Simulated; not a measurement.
# O6RuBa2Y, a composed functional: a self-consistent calculation at fixed positions

Program: an electronic-structure code (development build), plane waves with its own PAW datasets. The cell is a known structure type with other elements put in, at an estimated volume. It was generated, and needn't be a real material.

## Input

Lengths are in Å, energies in eV and positions fractional. Keys for the starting density, mixing and convergence are left out.

```yaml
crystal:
  lattice:
    - [0.0, 4.23224911, 4.23224911]
    - [4.23224911, 0.0, 4.23224911]
    - [4.23224911, 4.23224911, 0.0]
  atoms:
    - { symbol: O, position: [0.7656, 0.2344, 0.2344] }
    - { symbol: O, position: [0.2344, 0.7656, 0.2344] }
    - { symbol: O, position: [0.2344, 0.7656, 0.7656] }
    - { symbol: O, position: [0.7656, 0.2344, 0.7656] }
    - { symbol: O, position: [0.2344, 0.2344, 0.7656] }
    - { symbol: O, position: [0.7656, 0.7656, 0.2344] }
    - { symbol: Ru, position: [0.0, 0.0, 0.0] }
    - { symbol: Ba, position: [0.25, 0.25, 0.25] }
    - { symbol: Ba, position: [0.75, 0.75, 0.75] }
    - { symbol: "Y", position: [0.5, 0.5, 0.5] }
kpoints:
  mp_grid: { grid: [4, 4, 4], shift: [0.0, 0.0, 0.0] }
magnetization:
  spin_polarized: false
scf:
  occupations: { method: methfessel_paxton, width: 0.0103 }
  lower_state_search: "off"
hamiltonian:
  pseudopotentials: { kind: paw }
  xc:
    exchange: { pbe: { weight: 1.0, kappa: 0.649, mu: 0.1032 } }
    correlation: { pbe: { weight: 1.0, beta: 0.0632 } }
basis:
  ecutwfc: 420
```

## Result

- Free energy: -24585.2512 eV per cell, -2458.5251 eV per atom (its zero depends on the PAW datasets)
- Energy extrapolated to zero smearing: -24585.2511 eV per cell
- Valence electrons: 83
- k-points at the start of the run: 8
- Spin: not polarised

Electrons near each atom are the smooth valence density's integral over a sphere (radii in Å: O 0.95, Ru 1.40, Ba 1.40, Y 1.40). The spheres may overlap, only waves up to 11 Å⁻¹ are summed, and the values aren't ionic charges.

| Atom | Electrons |
|---|---|
| O 1 | 5.61 |
| O 2 | 5.61 |
| O 3 | 5.61 |
| O 4 | 5.61 |
| O 5 | 5.61 |
| O 6 | 5.61 |
| Ru 7 | 15.69 |
| Ba 8 | 7.33 |
| Ba 9 | 7.33 |
| Y 10 | 9.16 |

Long-wave Fourier components of the smooth valence density, as its integral over the cell times exp(-iG·r), in electrons:

| h k l | d, Å | Re | Im |
|---|---|---|---|
| 0 0 1 | 4.887 | 8.03 | 0.00 |
| 0 1 0 | 4.887 | 8.03 | 0.00 |
| 1 0 0 | 4.887 | 8.03 | 0.00 |
| 1 1 1 | 4.887 | 8.03 | 0.00 |
| 0 1 1 | 4.232 | 18.8 | 0.00 |
| 1 0 1 | 4.232 | 18.8 | 0.00 |
| 1 1 0 | 4.232 | 18.8 | 0.00 |
| 1 2 1 | 2.993 | 12.8 | 0.00 |
| 2 1 1 | 2.993 | 12.8 | 0.00 |
| 0 1 -1 | 2.993 | 12.8 | 0.00 |
| 1 0 -1 | 2.993 | 12.8 | 0.00 |
| 1 1 2 | 2.993 | 12.8 | 0.00 |
| 1 -1 0 | 2.993 | 12.8 | 0.00 |
| 0 1 2 | 2.552 | 2.93 | 0.00 |

This state isn't known to be the ground state.
